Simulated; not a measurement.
# F4Bi2K2, PBE: a self-consistent calculation at fixed positions

Program: an electronic-structure code (development build), plane waves with its own PAW datasets. The cell is a known structure type with other elements put in, then strained and with its atoms displaced. It was generated, and needn't be a real material.

## Input

Lengths are in Å, energies in eV and positions fractional. Keys for the starting density, mixing and convergence are left out.

```yaml
crystal:
  lattice:
    - [3.955206, 3.995474, -0.000416]
    - [3.960185, -4.000407, 0.003912]
    - [3.453701, 0.00053, -4.951358]
  atoms:
    - { symbol: F, position: [0.580507, 0.924605, 0.730125] }
    - { symbol: F, position: [0.099255, 0.478916, 0.770945] }
    - { symbol: F, position: [0.421804, 0.109028, 0.278009] }
    - { symbol: F, position: [0.889414, 0.52207, 0.23982] }
    - { symbol: Bi, position: [0.137661, 0.814537, 0.738621] }
    - { symbol: Bi, position: [0.846347, 0.144965, 0.25875] }
    - { symbol: K, position: [0.645121, 0.385062, 0.756133] }
    - { symbol: K, position: [0.413477, 0.603057, 0.216429] }
kpoints:
  mp_grid: { grid: [4, 4, 4], shift: [0.0, 0.5, 0.0] }
magnetization:
  spin_polarized: false
scf:
  occupations: { method: fermi_dirac }
  lower_state_search: "off"
hamiltonian:
  pseudopotentials: { kind: paw }
  xc: pbe
basis:
  ecutwfc: 420
```

## Result

- Free energy: -31100.8637 eV per cell, -3887.6080 eV per atom (its zero depends on the PAW datasets)
- Energy extrapolated to zero smearing: -31100.8042 eV per cell
- Valence electrons: 76
- k-points at the start of the run: 32
- Spin: not polarised

Electrons near each atom are the smooth valence density's integral over a sphere (radii in Å: F 0.96, Bi 1.40, K 1.40). The spheres may overlap, only waves up to 11 Å⁻¹ are summed, and the values aren't ionic charges.

| Atom | Electrons |
|---|---|
| F 1 | 6.69 |
| F 2 | 6.87 |
| F 3 | 6.69 |
| F 4 | 6.73 |
| Bi 5 | 13.19 |
| Bi 6 | 12.82 |
| K 7 | 7.89 |
| K 8 | 7.88 |

Long-wave Fourier components of the smooth valence density, as its integral over the cell times exp(-iG·r), in electrons:

| h k l | d, Å | Re | Im |
|---|---|---|---|
| 0 1 0 | 5.045 | -0.86 | 0.09 |
| 1 0 0 | 5.037 | 2.66 | 3.12 |
| 0 0 1 | 4.953 | -0.37 | 0.12 |
| 0 1 1 | 4.737 | -20.5 | -0.65 |
| 1 0 1 | 4.737 | 10.8 | 2.09 |
| 1 -1 0 | 3.998 | -19.7 | -0.79 |
| 1 1 1 | 3.937 | -5.82 | -1.10 |
| 1 1 0 | 3.247 | 6.45 | 2.35 |
| 1 -1 1 | 3.113 | 8.08 | -3.16 |
| 1 -1 -1 | 3.109 | -6.54 | 6.13 |
| 0 1 -1 | 2.942 | 7.73 | 1.28 |
| 1 1 2 | 2.940 | -5.90 | -5.00 |
| 1 0 -1 | 2.939 | -6.57 | -2.24 |
| 0 2 1 | 2.807 | -32.7 | -2.17 |

This state isn't known to be the ground state.
